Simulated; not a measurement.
# Rb2Cu6S4, PBE: a self-consistent calculation at fixed positions

Program: an electronic-structure code (development build), plane waves with its own PAW datasets. The cell is strained, with displaced atoms. It was generated, and needn't be a real material.

## Input

Lengths are in Å, energies in eV and positions fractional. Keys for the starting density, mixing and convergence are left out.

```yaml
crystal:
  lattice:
    - [-0.081775, 3.85799, -0.02888]
    - [7.539516, -2.082679, 0.087555]
    - [3.12724, -0.008922, -7.866731]
  atoms:
    - { symbol: Rb, position: [0.140608, 0.255291, 0.982847] }
    - { symbol: Rb, position: [0.820671, 0.744534, 0.033652] }
    - { symbol: Cu, position: [0.579656, 0.199187, 0.341925] }
    - { symbol: Cu, position: [0.440007, 0.791982, 0.696407] }
    - { symbol: Cu, position: [0.598824, 0.369137, 0.593982] }
    - { symbol: Cu, position: [0.258715, 0.608051, 0.413204] }
    - { symbol: Cu, position: [0.081017, 0.127219, 0.567904] }
    - { symbol: Cu, position: [0.944041, 0.875135, 0.452685] }
    - { symbol: S, position: [0.537864, 0.946828, 0.228982] }
    - { symbol: S, position: [0.530122, 0.081312, 0.74416] }
    - { symbol: S, position: [0.14781, 0.355372, 0.352147] }
    - { symbol: S, position: [0.847578, 0.608825, 0.675226] }
kpoints:
  mp_grid: { grid: [5, 3, 3], shift: [0.0, 0.0, 0.0] }
magnetization:
  spin_polarized: false
scf:
  occupations: { method: fermi_dirac }
  lower_state_search: "off"
hamiltonian:
  pseudopotentials: { kind: paw }
  xc: pbe
basis:
  ecutwfc: 420
```

## Result

- Free energy: -49897.6360 eV per cell, -4158.1363 eV per atom (its zero depends on the PAW datasets)
- Energy extrapolated to zero smearing: -49897.6323 eV per cell
- Valence electrons: 156
- k-points at the start of the run: 23
- Spin: not polarised

Electrons near each atom are the smooth valence density's integral over a sphere (radii in Å: Rb 1.40, Cu 1.40, S 1.32). The spheres may overlap, only waves up to 11 Å⁻¹ are summed, and the values aren't ionic charges.

| Atom | Electrons |
|---|---|
| Rb 1 | 7.48 |
| Rb 2 | 7.49 |
| Cu 3 | 18.71 |
| Cu 4 | 18.52 |
| Cu 5 | 18.92 |
| Cu 6 | 18.57 |
| Cu 7 | 19.13 |
| Cu 8 | 18.59 |
| S 9 | 5.34 |
| S 10 | 5.57 |
| S 11 | 5.80 |
| S 12 | 5.51 |

Long-wave Fourier components of the smooth valence density, as its integral over the cell times exp(-iG·r), in electrons:

| h k l | d, Å | Re | Im |
|---|---|---|---|
| 0 0 1 | 7.896 | -70.2 | 4.52 |
| 0 1 0 | 6.990 | 11.2 | -3.44 |
| 0 1 1 | 6.531 | -10.3 | 5.78 |
| 0 1 -1 | 4.492 | 4.94 | 4.69 |
| 0 1 2 | 4.135 | -5.91 | -6.45 |
| 0 0 2 | 3.948 | 17.8 | -0.81 |
| 1 -1 0 | 3.759 | 4.72 | -1.31 |
| 0 2 1 | 3.733 | -9.95 | -2.10 |
| 1 0 0 | 3.675 | -10.9 | -4.83 |
| 1 -1 -1 | 3.509 | -2.78 | -0.42 |
| 0 2 0 | 3.495 | -29.7 | -1.87 |
| 1 0 1 | 3.479 | 0.25 | -1.17 |
| 1 -1 1 | 3.290 | -6.82 | 13.6 |
| 0 2 2 | 3.266 | 18.4 | 1.08 |

This state isn't known to be the ground state.
